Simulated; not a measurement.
# Cr2Se2, PBE: a self-consistent calculation at fixed positions

Program: an electronic-structure code (development build), plane waves with its own PAW datasets. The cell is a known structure type with other elements put in, at an estimated volume. It was generated, and needn't be a real material.

## Input

Lengths are in Å, energies in eV and positions fractional. Keys for the starting density, mixing and convergence are left out.

```yaml
crystal:
  lattice:
    - [2.6634595, 2.6634595, 0.0]
    - [-2.6634595, 2.6634595, 0.0]
    - [0.0, 0.0, 5.32691901]
  atoms:
    - { symbol: Cr, position: [0.0, 0.0, 0.0], spin: 4.0 }
    - { symbol: Cr, position: [0.5, 0.5, 0.5], spin: -4.0 }
    - { symbol: Se, position: [0.0, 0.0, 0.5] }
    - { symbol: Se, position: [0.5, 0.5, 0.0] }
kpoints:
  mp_grid: { grid: [5, 5, 4], shift: [0.5, 0.5, 0.5] }
magnetization:
  spin_polarized: true
scf:
  occupations: { method: fermi_dirac }
hamiltonian:
  pseudopotentials: { kind: paw }
  xc: pbe
basis:
  ecutwfc: 420
```

## Result

- Free energy: -17694.8248 eV per cell, -4423.7062 eV per atom (its zero depends on the PAW datasets)
- Energy extrapolated to zero smearing: -17694.7912 eV per cell
- Valence electrons: 60
- k-points at the start of the run: 12
- Spin: collinear
- Total spin moment of the cell: about 0.0 μB

Electrons near each atom are the smooth valence density's integral over a sphere (radii in Å: Cr 1.40, Se 1.40). The spheres may overlap, only waves up to 11 Å⁻¹ are summed, and the values aren't ionic charges. The spin moments are the program's own, from other spheres that don't overlap.

| Atom | Electrons | Spin moment, μB |
|---|---|---|
| Cr 1 | 13.05 | 3.49 |
| Cr 2 | 13.05 | -3.49 |
| Se 3 | 15.20 | 0.03 |
| Se 4 | 15.20 | -0.03 |

Long-wave Fourier components of the smooth valence density, as the integral over the cell of the density times exp(-iG·r), in electrons:

| h k l | d, Å | Re | Im |
|---|---|---|---|
| 0 1 1 | 3.075 | -3.09 | 0.00 |
| 0 1 -1 | 3.075 | -3.09 | 0.00 |
| 1 0 1 | 3.075 | -3.09 | 0.00 |
| 1 0 -1 | 3.075 | -3.09 | 0.00 |
| 0 0 2 | 2.663 | 37.2 | 0.00 |
| 1 1 0 | 2.663 | 37.3 | 0.00 |
| 1 -1 0 | 2.663 | 37.3 | 0.00 |
| 1 1 2 | 1.883 | 27.1 | 0.00 |
| 1 1 -2 | 1.883 | 27.1 | 0.00 |
| 1 -1 2 | 1.883 | 27.1 | 0.00 |
| 1 -1 -2 | 1.883 | 27.1 | 0.00 |
| 0 2 0 | 1.883 | 27.2 | 0.00 |
| 2 0 0 | 1.883 | 27.2 | 0.00 |
| 0 1 3 | 1.606 | -2.00 | 0.00 |

This state isn't known to be the ground state.
